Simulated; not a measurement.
# Br8S8Cl, a composed functional: a self-consistent calculation at fixed positions

Program: an electronic-structure code (development build), plane waves with its own PAW datasets. The cell is a crystal's, with a point defect. It was generated, and needn't be a real material.

## Input

Lengths are in Å, energies in eV and positions fractional. Keys for the starting density, mixing and convergence are left out.

```yaml
crystal:
  lattice:
    - [-13.565802, -3.477884, 2.762187]
    - [-0.001645, -3.480266, 8.275019]
    - [0.002982, 3.454456, 2.747205]
  atoms:
    - { symbol: Br, position: [0.838944, 0.048391, 0.023636] }
    - { symbol: Br, position: [0.833195, 0.554255, 0.495541] }
    - { symbol: Br, position: [0.16487, 0.446806, 0.50005] }
    - { symbol: Br, position: [0.164044, 0.947056, 0.995548] }
    - { symbol: Br, position: [0.66313, 0.389582, 0.163532] }
    - { symbol: Br, position: [0.662406, 0.897145, 0.667568] }
    - { symbol: Br, position: [0.339281, 0.109208, 0.314035] }
    - { symbol: Br, position: [0.341345, 0.611813, 0.797955] }
    - { symbol: S, position: [0.952684, 0.115938, 0.288559] }
    - { symbol: S, position: [0.949063, 0.626044, 0.786586] }
    - { symbol: S, position: [0.053483, 0.181279, 0.002621] }
    - { symbol: S, position: [0.04392, 0.690964, 0.517042] }
    - { symbol: S, position: [0.550339, 0.061886, 0.819357] }
    - { symbol: S, position: [0.541792, 0.577133, 0.328525] }
    - { symbol: S, position: [0.458035, 0.221667, 0.461619] }
    - { symbol: S, position: [0.448128, 0.726174, 0.977066] }
    - { symbol: Cl, position: [0.670986, 0.723828, 0.278883] }
kpoints:
  mp_grid: { grid: [2, 3, 4], shift: [0.0, 0.5, 0.5] }
magnetization:
  spin_polarized: false
scf:
  occupations: { method: fermi_dirac, width: 0.0152 }
  lower_state_search: "off"
hamiltonian:
  pseudopotentials: { kind: paw }
  xc: { exchange: rpw86, correlation: vwn5 }
total_charge: -1
basis:
  ecutwfc: 420
```

## Result

- Free energy: -31436.3840 eV per cell, -1849.1991 eV per atom (its zero depends on the PAW datasets)
- Energy extrapolated to zero smearing: -31436.3840 eV per cell
- Valence electrons: 112
- k-points at the start of the run: 12
- Spin: not polarised

Electrons near each atom are the smooth valence density's integral over a sphere (radii in Å: Br 1.40, S 1.32, Cl 1.28). The spheres may overlap, only waves up to 11 Å⁻¹ are summed, and the values aren't ionic charges.

| Atom | Electrons |
|---|---|
| Br 1 | 6.06 |
| Br 2 | 6.11 |
| Br 3 | 6.00 |
| Br 4 | 6.05 |
| Br 5 | 6.03 |
| Br 6 | 6.25 |
| Br 7 | 6.04 |
| Br 8 | 6.08 |
| S 9 | 5.35 |
| S 10 | 5.44 |
| S 11 | 5.31 |
| S 12 | 5.40 |
| S 13 | 5.66 |
| S 14 | 5.54 |
| S 15 | 5.49 |
| S 16 | 5.59 |
| Cl 17 | 6.39 |

Long-wave Fourier components of the smooth valence density, as its integral over the cell times exp(-iG·r), in electrons:

| h k l | d, Å | Re | Im |
|---|---|---|---|
| 1 0 0 | 13.563 | -3.76 | 6.00 |
| 1 1 0 | 8.237 | -4.87 | -3.63 |
| 0 1 0 | 8.233 | 0.07 | 7.17 |
| 2 0 0 | 6.782 | 8.41 | -4.80 |
| 2 1 0 | 6.250 | 4.64 | -2.48 |
| 1 -1 0 | 6.245 | 5.95 | 1.88 |
| 3 1 0 | 4.597 | 0.24 | 6.45 |
| 2 -1 0 | 4.593 | -2.03 | 2.23 |
| 3 0 0 | 4.521 | 4.63 | -0.84 |
| 1 2 0 | 4.321 | 2.66 | -2.03 |
| 0 1 1 | 4.301 | 4.97 | -1.08 |
| 1 0 -1 | 4.199 | -4.13 | -3.30 |
| 0 0 1 | 4.197 | -1.49 | -5.25 |
| 2 2 0 | 4.118 | 11.1 | -16.5 |

This state isn't known to be the ground state.
